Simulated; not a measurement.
# As4KClO6, LDA: a self-consistent calculation at fixed positions

Program: an electronic-structure code (development build), plane waves with its own PAW datasets. The cell is strained, with displaced atoms. It was generated, and needn't be a real material.

## Input

Lengths are in Å, energies in eV and positions fractional. Keys for the starting density, mixing and convergence are left out.

```yaml
crystal:
  lattice:
    - [5.329631, 0.016442, -0.014393]
    - [-2.650576, 4.608654, -0.00708]
    - [-0.02437, -0.027913, 9.091692]
  atoms:
    - { symbol: As, position: [0.329041, 0.663439, 0.294251] }
    - { symbol: As, position: [0.661017, 0.327963, 0.290718] }
    - { symbol: As, position: [0.329092, 0.664603, 0.708367] }
    - { symbol: As, position: [0.661879, 0.338732, 0.706884] }
    - { symbol: K, position: [0.995439, 0.999622, 0.998144] }
    - { symbol: Cl, position: [0.995255, 0.998582, 0.499779] }
    - { symbol: O, position: [0.49504, 0.495217, 0.184925] }
    - { symbol: O, position: [0.001903, 0.501873, 0.189388] }
    - { symbol: O, position: [0.496395, 0.994985, 0.188518] }
    - { symbol: O, position: [0.511297, 0.502672, 0.813742] }
    - { symbol: O, position: [0.491251, 0.996889, 0.813336] }
    - { symbol: O, position: [0.00176, 0.502277, 0.816039] }
kpoints:
  mp_grid: { grid: [4, 4, 2], shift: [0.0, 0.5, 0.0] }
magnetization:
  spin_polarized: false
scf:
  occupations: { method: gaussian, width: 0.0307 }
  lower_state_search: "off"
hamiltonian:
  pseudopotentials: { kind: paw }
  xc: lda
basis:
  ecutwfc: 420
```

## Result

- Free energy: -24966.9848 eV per cell, -2080.5821 eV per atom (its zero depends on the PAW datasets)
- Energy extrapolated to zero smearing: -24966.9848 eV per cell
- Valence electrons: 112
- k-points at the start of the run: 16
- Spin: not polarised

Electrons near each atom are the smooth valence density's integral over a sphere (radii in Å: As 1.40, K 1.40, Cl 1.28, O 0.95). The spheres may overlap, only waves up to 11 Å⁻¹ are summed, and the values aren't ionic charges.

| Atom | Electrons |
|---|---|
| As 1 | 15.01 |
| As 2 | 15.00 |
| As 3 | 14.94 |
| As 4 | 14.98 |
| K 5 | 7.76 |
| Cl 6 | 6.10 |
| O 7 | 5.73 |
| O 8 | 5.75 |
| O 9 | 5.75 |
| O 10 | 5.76 |
| O 11 | 5.72 |
| O 12 | 5.71 |

Long-wave Fourier components of the smooth valence density, as its integral over the cell times exp(-iG·r), in electrons:

| h k l | d, Å | Re | Im |
|---|---|---|---|
| 0 0 1 | 9.091 | 0.35 | 0.01 |
| 1 0 0 | 4.628 | -23.0 | -0.70 |
| 0 1 0 | 4.617 | -23.3 | 0.21 |
| 1 -1 0 | 4.604 | -22.4 | -0.66 |
| 0 0 2 | 4.546 | -51.5 | 0.49 |
| 1 0 -1 | 4.137 | 3.92 | 0.13 |
| 0 1 -1 | 4.127 | 4.27 | 0.51 |
| 1 0 1 | 4.112 | 3.34 | 0.29 |
| 1 -1 -1 | 4.110 | 2.82 | -0.80 |
| 0 1 1 | 4.106 | 2.91 | -0.45 |
| 1 -1 1 | 4.104 | 4.36 | 0.59 |
| 1 0 -2 | 3.256 | 33.3 | 0.56 |
| 0 1 -2 | 3.249 | 34.0 | -0.21 |
| 1 -1 -2 | 3.237 | 33.5 | 1.48 |

This state isn't known to be the ground state.
